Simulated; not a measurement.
# V2F2Br2, ωPBEh: a self-consistent calculation at fixed positions

Program: an electronic-structure code (development build), plane waves with its own PAW datasets. The cell is a known structure type with other elements put in, at an estimated volume. It was generated, and needn't be a real material.

## Input

Lengths are in Å, energies in eV and positions fractional. Keys for the starting density, mixing and convergence are left out.

```yaml
crystal:
  lattice:
    - [3.868586, 0.0, 0.0]
    - [0.0, 3.463794, 0.0]
    - [0.0, 0.0, 8.633865]
  atoms:
    - { symbol: V, position: [0.25, 0.25, 0.104], spin: 2.0 }
    - { symbol: V, position: [0.75, 0.75, 0.896], spin: -2.0 }
    - { symbol: F, position: [0.25, 0.75, 0.963] }
    - { symbol: F, position: [0.75, 0.25, 0.037] }
    - { symbol: Br, position: [0.25, 0.75, 0.328] }
    - { symbol: Br, position: [0.75, 0.25, 0.672] }
kpoints:
  mp_grid: { grid: [3, 3, 1], shift: [0, 0, 0] }
magnetization:
  spin_polarized: true
scf:
  occupations: { method: fermi_dirac }
hamiltonian:
  pseudopotentials: { kind: paw }
  xc: wpbeh
total_charge: 1
basis:
  ecutwfc: 420
```

## Result

The hybrid ran on the mesh above. Its free energy and density were then corrected to a 5×5×2 mesh, by adding the change that a PBE run showed between the two meshes.

- Free energy: -13021.9532 eV per cell, -2170.3255 eV per atom (its zero depends on the PAW datasets)
- Valence electrons: 53
- k-points at the start of the run: 4
- Spin: collinear
- Total spin moment of the cell: about 0.0 μB

Electrons near each atom are the smooth valence density's integral over a sphere (radii in Å: V 1.40, F 0.96, Br 1.40). The spheres may overlap, only waves up to 11 Å⁻¹ are summed, and the values aren't ionic charges. The spin moments are the program's own, from other spheres that don't overlap.

| Atom | Electrons | Spin moment, μB |
|---|---|---|
| V 1 | 12.08 | 1.99 |
| V 2 | 12.08 | -1.99 |
| F 3 | 6.82 | 0.00 |
| F 4 | 6.82 | 0.00 |
| Br 5 | 5.96 | -0.14 |
| Br 6 | 5.96 | 0.14 |

Long-wave Fourier components of the smooth valence density, as its integral over the cell times exp(-iG·r), in electrons:

| h k l | d, Å | Re | Im |
|---|---|---|---|
| 0 0 1 | 8.634 | 26.2 | 0.00 |
| 0 0 2 | 4.317 | 10.9 | 0.00 |
| 1 0 1 | 3.530 | -14.9 | 0.00 |
| 1 0 -1 | 3.530 | 14.9 | 0.00 |
| 0 1 1 | 3.215 | -7.41 | 0.00 |
| 0 1 -1 | 3.215 | 7.41 | 0.00 |
| 1 0 2 | 2.881 | -6.73 | 0.00 |
| 1 0 -2 | 2.881 | 6.73 | 0.00 |
| 0 0 3 | 2.878 | 7.14 | 0.00 |
| 0 1 2 | 2.702 | -23.0 | 0.00 |
| 0 1 -2 | 2.702 | 23.0 | 0.00 |
| 1 1 0 | 2.581 | -0.89 | 0.00 |
| 1 -1 0 | 2.581 | 0.89 | 0.00 |
| 1 1 1 | 2.473 | -3.57 | 0.00 |

This state isn't known to be the ground state. A hybrid can settle in a wrong state on a partly filled d or f shell, so these values are doubtful.
